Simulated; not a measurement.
# TmK3O8V2, a composed functional: a self-consistent calculation at fixed positions

Program: an electronic-structure code (development build), plane waves with its own PAW datasets. The cell is strained, with displaced atoms. It was generated, and needn't be a real material.

## Input

Lengths are in Å, energies in eV and positions fractional. Keys for the starting density, mixing and convergence are left out.

```yaml
crystal:
  lattice:
    - [5.92937012, -0.00597525, 0.05223985]
    - [-2.96985978, 5.08956192, 0.00681395]
    - [0.0675562, 0.04917852, 7.69548083]
  atoms:
    - { symbol: Tm, position: [0.99350209, 0.99720087, 0.49734439] }
    - { symbol: K, position: [0.67217626, 0.32846322, 0.70105559] }
    - { symbol: K, position: [0.33768231, 0.67391492, 0.30330332] }
    - { symbol: O, position: [0.67720623, 0.33130014, 0.03790205] }
    - { symbol: O, position: [0.3357555, 0.67085712, 0.96313074] }
    - { symbol: O, position: [0.17333805, 0.81428968, 0.67949893] }
    - { symbol: O, position: [0.17258547, 0.34108318, 0.68007569] }
    - { symbol: O, position: [0.65408302, 0.82415859, 0.67834059] }
    - { symbol: O, position: [0.82066012, 0.17783012, 0.33695215] }
    - { symbol: O, position: [0.33907376, 0.17602156, 0.31180471] }
    - { symbol: O, position: [0.82096576, 0.65498591, 0.32323009] }
    - { symbol: V, position: [0.67010778, 0.32422714, 0.24945919] }
    - { symbol: V, position: [0.3287276, 0.66737725, 0.75525509] }
    - { symbol: K, position: [0.00232995, 0.0008784, 0.99992662] }
kpoints:
  mp_grid: { grid: [4, 4, 3], shift: [0.5, 0.5, 0.0] }
magnetization:
  spin_polarized: false
scf:
  occupations: { method: fermi_dirac }
  lower_state_search: "off"
hamiltonian:
  pseudopotentials: { kind: paw }
  xc: { exchange: { slater: 0.22, rpbe: 0.78 }, correlation: pbe }
basis:
  ecutwfc: 420
```

## Result

- Free energy: -27762.4803 eV per cell, -1983.0343 eV per atom (its zero depends on the PAW datasets)
- Energy extrapolated to zero smearing: -27762.2090 eV per cell
- Valence electrons: 124
- k-points at the start of the run: 24
- Spin: not polarised

Electrons near each atom are the smooth valence density's integral over a sphere (radii in Å: Tm 1.40, K 1.40, O 0.95, V 1.40). The spheres may overlap, only waves up to 11 Å⁻¹ are summed, and the values aren't ionic charges.

| Atom | Electrons |
|---|---|
| Tm 1 | 20.99 |
| K 2 | 7.86 |
| K 3 | 7.86 |
| O 4 | 5.72 |
| O 5 | 5.76 |
| O 6 | 5.76 |
| O 7 | 5.70 |
| O 8 | 5.71 |
| O 9 | 5.78 |
| O 10 | 5.70 |
| O 11 | 5.69 |
| V 12 | 14.99 |
| V 13 | 15.20 |
| K 14 | 7.80 |

Long-wave Fourier components of the smooth valence density, as its integral over the cell times exp(-iG·r), in electrons:

| h k l | d, Å | Re | Im |
|---|---|---|---|
| 0 0 1 | 7.694 | -21.8 | -0.11 |
| 1 -1 0 | 5.127 | 5.47 | 1.25 |
| 1 0 0 | 5.117 | 7.86 | 1.15 |
| 0 1 0 | 5.086 | 7.93 | 0.17 |
| 1 0 1 | 4.304 | 0.86 | -1.28 |
| 1 -1 1 | 4.284 | -34.7 | -1.50 |
| 0 1 1 | 4.268 | -34.7 | -1.08 |
| 1 -1 -1 | 4.250 | 1.04 | -0.25 |
| 1 0 -1 | 4.219 | -34.6 | -2.00 |
| 0 1 -1 | 4.218 | 1.28 | 0.75 |
| 0 0 2 | 3.847 | -14.6 | 1.63 |
| 1 0 2 | 3.108 | 29.8 | 1.90 |
| 1 -1 2 | 3.090 | 24.4 | 1.28 |
| 0 1 2 | 3.087 | 24.5 | 0.78 |

This state isn't known to be the ground state.
